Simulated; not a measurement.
# ReO6MgSr2, a composed functional: a self-consistent calculation at fixed positions

Program: an electronic-structure code (development build), plane waves with its own PAW datasets. The cell is strained, with displaced atoms. It was generated, and needn't be a real material.

## Input

Lengths are in Å, energies in eV and positions fractional. Keys for the starting density, mixing and convergence are left out.

```yaml
crystal:
  lattice:
    - [0.008689, 5.621101, 0.005566]
    - [5.728466, 0.008689, -0.009889]
    - [2.875611, 2.810937, -4.008824]
  atoms:
    - { symbol: Re, position: [0.00797, 0.975318, 0.01715] }
    - { symbol: O, position: [0.224154, 0.266272, 0.004058] }
    - { symbol: O, position: [0.261512, 0.771773, 0.002209] }
    - { symbol: O, position: [0.740153, 0.779147, 0.991217] }
    - { symbol: O, position: [0.75239, 0.258699, 0.996846] }
    - { symbol: Mg, position: [0.461835, 0.472725, 0.057355] }
    - { symbol: O, position: [0.230396, 0.247706, 0.495603] }
    - { symbol: O, position: [0.767069, 0.770254, 0.47872] }
    - { symbol: Sr, position: [0.747885, 0.251713, 0.483414] }
    - { symbol: Sr, position: [0.245302, 0.748591, 0.514095] }
kpoints:
  mp_grid: { grid: [4, 4, 5], shift: [0.0, 0.5, 0.0] }
magnetization:
  spin_polarized: false
scf:
  occupations: { method: fermi_dirac }
  lower_state_search: "off"
hamiltonian:
  pseudopotentials: { kind: paw }
  xc: { exchange: rpbe, correlation: pbe }
basis:
  ecutwfc: 420
```

## Result

- Free energy: -23332.7231 eV per cell, -2333.2723 eV per atom (its zero depends on the PAW datasets)
- Energy extrapolated to zero smearing: -23332.6383 eV per cell
- Valence electrons: 81
- k-points at the start of the run: 40
- Spin: not polarised

Electrons near each atom are the smooth valence density's integral over a sphere (radii in Å: Re 1.40, O 0.95, Mg 1.40, Sr 1.40). The spheres may overlap, only waves up to 11 Å⁻¹ are summed, and the values aren't ionic charges.

| Atom | Electrons |
|---|---|
| Re 1 | 14.34 |
| O 2 | 5.70 |
| O 3 | 5.79 |
| O 4 | 5.68 |
| O 5 | 5.66 |
| Mg 6 | 10.26 |
| O 7 | 5.75 |
| O 8 | 5.73 |
| Sr 9 | 8.02 |
| Sr 10 | 8.01 |

Long-wave Fourier components of the smooth valence density, as its integral over the cell times exp(-iG·r), in electrons:

| h k l | d, Å | Re | Im |
|---|---|---|---|
| 0 1 1 | 4.668 | 2.16 | 1.94 |
| 0 1 0 | 4.652 | 4.27 | -0.12 |
| 1 0 0 | 4.606 | 4.57 | -2.39 |
| 1 0 1 | 4.598 | 2.79 | -0.51 |
| 1 1 1 | 4.018 | 16.0 | -0.87 |
| 0 0 1 | 4.007 | 15.7 | -4.67 |
| 1 -1 0 | 4.006 | 15.7 | 0.93 |
| 0 2 1 | 2.864 | 14.8 | 5.23 |
| 1 1 2 | 2.839 | 13.8 | -4.82 |
| 1 -1 -1 | 2.838 | 13.5 | 4.08 |
| 1 1 0 | 2.836 | 13.8 | 3.27 |
| 1 -1 1 | 2.827 | 13.4 | -3.56 |
| 2 0 1 | 2.811 | 14.2 | -0.81 |
| 1 2 2 | 2.436 | 0.53 | 1.03 |

This state isn't known to be the ground state.
